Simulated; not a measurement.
# Mn2Y2Bi4, PBE +U: a self-consistent calculation at fixed positions

Program: an electronic-structure code (development build), plane waves with its own PAW datasets. The cell is a known structure type with other elements put in, at an estimated volume. It was generated, and needn't be a real material.

## Input

Lengths are in Å, energies in eV and positions fractional. Keys for the starting density, mixing and convergence are left out.

```yaml
crystal:
  lattice:
    - [0.0, 4.533647, 0.0]
    - [4.533647, 0.0, 0.0]
    - [2.266824, 2.266824, -11.447954]
  atoms:
    - { symbol: Mn, position: [0.75, 0.25, 0.5] }
    - { symbol: Mn, position: [0.25, 0.75, 0.5] }
    - { symbol: "Y", position: [0.1143, 0.1143, 0.7714] }
    - { symbol: "Y", position: [0.8857, 0.8857, 0.2286] }
    - { symbol: Bi, position: [0.3265, 0.3265, 0.347] }
    - { symbol: Bi, position: [0.6735, 0.6735, 0.653] }
    - { symbol: Bi, position: [0.5, 0.0, 0.0] }
    - { symbol: Bi, position: [0.0, 0.5, 0.0] }
kpoints:
  mp_grid: { grid: [4, 4, 2], shift: [0.5, 0.5, 0.0] }
magnetization:
  spin_polarized: false
scf:
  occupations: { method: fermi_dirac, width: 0.034 }
  lower_state_search: "off"
hamiltonian:
  pseudopotentials: { kind: paw }
  xc: pbe
  hubbard:
    projectors: all-electron-ortho-atomic
    sites: [{ species: Mn, l: d, u_eff: 2.56 }]
basis:
  ecutwfc: 420
```

## Result

- Free energy: -65073.9546 eV per cell, -8134.2443 eV per atom (its zero depends on the PAW datasets)
- Energy extrapolated to zero smearing: -65073.9297 eV per cell
- Valence electrons: 112
- k-points at the start of the run: 12
- Spin: not polarised

Electrons near each atom are the smooth valence density's integral over a sphere (radii in Å: Mn 1.40, Y 1.40, Bi 1.40). The spheres may overlap, only waves up to 11 Å⁻¹ are summed, and the values aren't ionic charges.

| Atom | Electrons |
|---|---|
| Mn 1 | 14.09 |
| Mn 2 | 14.09 |
| Y 3 | 8.67 |
| Y 4 | 8.67 |
| Bi 5 | 12.92 |
| Bi 6 | 12.92 |
| Bi 7 | 12.88 |
| Bi 8 | 12.88 |

Eigenvalues of the Hubbard occupation matrices (for one spin):

- Mn 1 3d: 0.33 0.50 0.62 0.73 0.83
- Mn 2 3d: 0.33 0.50 0.62 0.73 0.83

Long-wave Fourier components of the smooth valence density, as its integral over the cell times exp(-iG·r), in electrons:

| h k l | d, Å | Re | Im |
|---|---|---|---|
| 0 0 1 | 11.448 | -14.2 | 0.00 |
| 0 0 2 | 5.724 | 26.6 | 0.00 |
| 0 1 0 | 4.447 | 0.93 | 0.00 |
| 0 1 1 | 4.447 | 0.93 | 0.00 |
| 1 0 0 | 4.447 | 0.93 | 0.00 |
| 1 0 1 | 4.447 | 0.93 | 0.00 |
| 0 1 2 | 3.898 | 12.5 | 0.00 |
| 0 1 -1 | 3.898 | 12.5 | 0.00 |
| 1 0 2 | 3.898 | 12.5 | 0.00 |
| 1 0 -1 | 3.898 | 12.5 | 0.00 |
| 0 0 3 | 3.816 | 9.95 | 0.00 |
| 0 1 3 | 3.222 | -21.3 | 0.00 |
| 1 0 3 | 3.222 | -21.3 | 0.00 |
| 0 1 -2 | 3.222 | -21.3 | 0.00 |

A later search on this cell and these settings reached a state 80 meV per atom lower, so the state above isn't the ground state.
